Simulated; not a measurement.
# C2Ag2, r2SCAN: a self-consistent calculation at fixed positions

Program: an electronic-structure code (development build), plane waves with its own PAW datasets. The cell is a known structure type with other elements put in, at an estimated volume. It was generated, and needn't be a real material.

## Input

Lengths are in Å, energies in eV and positions fractional. Keys for the starting density, mixing and convergence are left out.

```yaml
crystal:
  lattice:
    - [2.723421, 0.0, 0.0]
    - [-1.361711, 2.358564, 0.0]
    - [-1.361711, 0.786188, 8.202291]
  atoms:
    - { symbol: C, position: [0.37457, 0.62543, 0.12371] }
    - { symbol: C, position: [0.62543, 0.37457, 0.87629] }
    - { symbol: Ag, position: [0.8782, 0.1218, 0.6346] }
    - { symbol: Ag, position: [0.1218, 0.8782, 0.3654] }
kpoints:
  mp_grid: { grid: [8, 8, 3], shift: [0.5, 0.5, 0.5] }
magnetization:
  spin_polarized: false
scf:
  occupations: { method: fermi_dirac }
  lower_state_search: "off"
hamiltonian:
  pseudopotentials: { kind: paw }
  xc: r2scan
basis:
  ecutwfc: 500
```

## Result

- Free energy: -15700.1202 eV per cell, -3925.0301 eV per atom (its zero depends on the PAW datasets)
- Energy extrapolated to zero smearing: -15700.0901 eV per cell
- Valence electrons: 46
- k-points at the start of the run: 56
- Spin: not polarised

Electrons near each atom are the smooth valence density's integral over a sphere (radii in Å: C 1.06, Ag 1.40). The spheres may overlap, only waves up to 11 Å⁻¹ are summed, and the values aren't ionic charges.

| Atom | Electrons |
|---|---|
| C 1 | 3.02 |
| C 2 | 3.02 |
| Ag 3 | 18.34 |
| Ag 4 | 18.34 |

Long-wave Fourier components of the smooth valence density, as its integral over the cell times exp(-iG·r), in electrons:

| h k l | d, Å | Re | Im |
|---|---|---|---|
| 0 0 1 | 8.202 | -18.4 | 0.00 |
| 0 0 2 | 4.101 | -3.42 | 0.00 |
| 0 0 3 | 2.734 | 16.7 | 0.00 |
| 0 1 0 | 2.348 | 12.6 | 0.00 |
| 1 0 0 | 2.348 | 12.6 | 0.00 |
| 1 -1 -1 | 2.348 | 12.6 | 0.00 |
| 0 1 1 | 2.316 | 0.79 | 0.00 |
| 1 -1 0 | 2.316 | 0.79 | 0.00 |
| 1 0 -1 | 2.316 | 0.79 | 0.00 |
| 0 1 -1 | 2.202 | -21.4 | 0.00 |
| 1 0 1 | 2.202 | -21.4 | 0.00 |
| 1 -1 -2 | 2.202 | -21.4 | 0.00 |
| 0 1 2 | 2.127 | -12.4 | 0.00 |
| 1 0 -2 | 2.127 | -12.4 | 0.00 |

This state isn't known to be the ground state.
